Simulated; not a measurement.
# Fe2O6Bi2, r2SCAN: a self-consistent calculation at fixed positions

Program: an electronic-structure code (development build), plane waves with its own PAW datasets. The cell is a known structure type with other elements put in, at an estimated volume. It was generated, and needn't be a real material.

## Input

Lengths are in Å, energies in eV and positions fractional. Keys for the starting density, mixing and convergence are left out.

```yaml
crystal:
  lattice:
    - [3.95643112, 0.0, 0.0]
    - [0.0, 3.95643112, 0.0]
    - [0.0, 0.0, 7.91286224]
  atoms:
    - { symbol: Fe, position: [0.0, 0.0, 0.0], spin: 5.0 }
    - { symbol: Fe, position: [0.0, 0.0, 0.5], spin: -5.0 }
    - { symbol: O, position: [0.5, 0.0, 0.0] }
    - { symbol: O, position: [0.5, 0.0, 0.5] }
    - { symbol: O, position: [0.0, 0.5, 0.0] }
    - { symbol: O, position: [0.0, 0.5, 0.5] }
    - { symbol: O, position: [0.0, 0.0, 0.25] }
    - { symbol: O, position: [0.0, 0.0, 0.75] }
    - { symbol: Bi, position: [0.5, 0.5, 0.25] }
    - { symbol: Bi, position: [0.5, 0.5, 0.75] }
kpoints:
  mp_grid: { grid: [5, 5, 3], shift: [0.0, 0.0, 0.5] }
magnetization:
  spin_polarized: true
scf:
  occupations: { method: gaussian, width: 0.035 }
hamiltonian:
  pseudopotentials: { kind: paw }
  xc: r2scan
basis:
  ecutwfc: 500
```

## Result

- Free energy: -37201.8528 eV per cell, -3720.1853 eV per atom (its zero depends on the PAW datasets)
- Energy extrapolated to zero smearing: -37201.8506 eV per cell
- Valence electrons: 98
- k-points at the start of the run: 12
- Spin: collinear
- Total spin moment of the cell: about 0.0 μB

Electrons near each atom are the smooth valence density's integral over a sphere (radii in Å: Fe 1.40, O 0.95, Bi 1.40). The spheres may overlap, only waves up to 11 Å⁻¹ are summed, and the values aren't ionic charges. The spin moments are the program's own, from other spheres that don't overlap.

| Atom | Electrons | Spin moment, μB |
|---|---|---|
| Fe 1 | 16.10 | 3.79 |
| Fe 2 | 16.10 | -3.79 |
| O 3 | 5.68 | 0.17 |
| O 4 | 5.68 | -0.17 |
| O 5 | 5.68 | 0.17 |
| O 6 | 5.68 | -0.17 |
| O 7 | 5.68 | 0.00 |
| O 8 | 5.68 | 0.00 |
| Bi 9 | 12.31 | 0.00 |
| Bi 10 | 12.31 | 0.00 |

Long-wave Fourier components of the smooth valence density, as the integral over the cell of the density times exp(-iG·r), in electrons:

| h k l | d, Å | Re | Im |
|---|---|---|---|
| 0 0 2 | 3.956 | 16.1 | 0.00 |
| 0 1 0 | 3.956 | 16.1 | 0.00 |
| 1 0 0 | 3.956 | 16.1 | 0.00 |
| 0 1 2 | 2.798 | 27.3 | 0.00 |
| 0 1 -2 | 2.798 | 27.3 | 0.00 |
| 1 0 2 | 2.798 | 27.3 | 0.00 |
| 1 0 -2 | 2.798 | 27.3 | 0.00 |
| 1 1 0 | 2.798 | 27.3 | 0.00 |
| 1 -1 0 | 2.798 | 27.3 | 0.00 |
| 1 1 2 | 2.284 | -13.9 | 0.00 |
| 1 1 -2 | 2.284 | -13.9 | 0.00 |
| 1 -1 2 | 2.284 | -13.9 | 0.00 |
| 1 -1 -2 | 2.284 | -13.9 | 0.00 |
| 0 0 4 | 1.978 | 43.1 | 0.00 |

This state isn't known to be the ground state.
